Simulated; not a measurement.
# Bi2O2I2Si4Re4La2, a composed functional +U: a self-consistent calculation at fixed positions

Program: an electronic-structure code (development build), plane waves with its own PAW datasets. The cell is a stack of two films. It was generated, and needn't be a real material.

## Input

Lengths are in Å, energies in eV and positions fractional. Keys for the starting density, mixing and convergence are left out.

```yaml
crystal:
  lattice:
    - [4.134709, 0.006398, -0.0406]
    - [0.006469, 4.219775, -0.069333]
    - [-0.205458, -0.347022, 20.765612]
  atoms:
    - { symbol: Bi, position: [0.38868, 0.84304, 0.271387] }
    - { symbol: Bi, position: [0.875377, 0.362378, 0.157053] }
    - { symbol: O, position: [0.389956, 0.356314, 0.211673] }
    - { symbol: O, position: [0.885253, 0.858815, 0.214496] }
    - { symbol: I, position: [0.373271, 0.857219, 0.074675] }
    - { symbol: I, position: [0.884731, 0.37574, 0.355601] }
    - { symbol: Si, position: [0.355747, 0.741979, 0.476947] }
    - { symbol: Si, position: [0.358228, 0.255457, 0.698941] }
    - { symbol: Re, position: [0.84975, 0.239427, 0.631377] }
    - { symbol: Re, position: [0.864191, 0.758059, 0.55245] }
    - { symbol: Re, position: [0.368861, 0.75666, 0.628688] }
    - { symbol: Re, position: [0.347355, 0.241591, 0.549403] }
    - { symbol: La, position: [0.348166, 0.74373, 0.943098] }
    - { symbol: La, position: [0.859602, 0.754288, 0.76319] }
    - { symbol: Si, position: [0.83065, 0.27166, 0.89017] }
    - { symbol: Si, position: [0.350886, 0.256019, 0.817383] }
kpoints:
  mp_grid: { grid: [4, 4, 1], shift: [0.0, 0.5, 0.0] }
magnetization:
  spin_polarized: false
scf:
  occupations: { method: cold, width: 0.0511 }
  lower_state_search: "off"
hamiltonian:
  pseudopotentials: { kind: paw }
  xc:
    exchange: { pbe: { weight: 1.0, kappa: 1.155, mu: 0.168 } }
    correlation: { pbe: { weight: 1.0, beta: 0.08 } }
  hubbard:
    projectors: all-electron-ortho-atomic
    sites: [{ species: Re, l: d, u_eff: 2.07 }]
basis:
  ecutwfc: 420
```

## Result

- Free energy: -98704.6114 eV per cell, -6169.0382 eV per atom (its zero depends on the PAW datasets)
- Energy extrapolated to zero smearing: -98704.6079 eV per cell
- Valence electrons: 174
- k-points at the start of the run: 8
- Spin: not polarised

Electrons near each atom are the smooth valence density's integral over a sphere (radii in Å: Bi 1.40, O 0.95, I 1.40, Si 1.40, Re 1.40, La 1.40). The spheres may overlap, only waves up to 11 Å⁻¹ are summed, and the values aren't ionic charges.

| Atom | Electrons |
|---|---|
| Bi 1 | 12.54 |
| Bi 2 | 12.60 |
| O 3 | 5.57 |
| O 4 | 5.56 |
| I 5 | 15.22 |
| I 6 | 15.04 |
| Si 7 | 3.28 |
| Si 8 | 3.76 |
| Re 9 | 13.84 |
| Re 10 | 13.76 |
| Re 11 | 13.85 |
| Re 12 | 13.71 |
| La 13 | 8.28 |
| La 14 | 8.23 |
| Si 15 | 3.22 |
| Si 16 | 3.34 |

Eigenvalues of the Hubbard occupation matrices (for one spin):

- Re 9 5d: 0.54 0.57 0.62 0.63 0.64
- Re 10 5d: 0.48 0.58 0.61 0.62 0.65
- Re 11 5d: 0.53 0.59 0.60 0.62 0.66
- Re 12 5d: 0.48 0.60 0.61 0.63 0.65

Long-wave Fourier components of the smooth valence density, as its integral over the cell times exp(-iG·r), in electrons:

| h k l | d, Å | Re | Im |
|---|---|---|---|
| 0 0 1 | 20.754 | -24.4 | -4.79 |
| 0 0 2 | 10.377 | -6.33 | -43.7 |
| 0 0 3 | 6.918 | 3.81 | 33.7 |
| 0 0 4 | 5.189 | -16.9 | -21.4 |
| 0 1 0 | 4.218 | -0.34 | 9.97 |
| 0 1 -1 | 4.160 | 9.68 | 6.94 |
| 0 0 5 | 4.151 | 9.13 | 13.9 |
| 1 0 0 | 4.134 | -2.44 | -2.91 |
| 0 1 1 | 4.107 | 2.15 | 15.6 |
| 1 0 -1 | 4.070 | -10.1 | -8.78 |
| 1 0 1 | 4.039 | -9.63 | -10.4 |
| 0 1 -2 | 3.953 | 0.18 | 15.1 |
| 1 0 -2 | 3.867 | -2.70 | -18.3 |
| 0 1 2 | 3.863 | 8.29 | -3.88 |

This state isn't known to be the ground state.
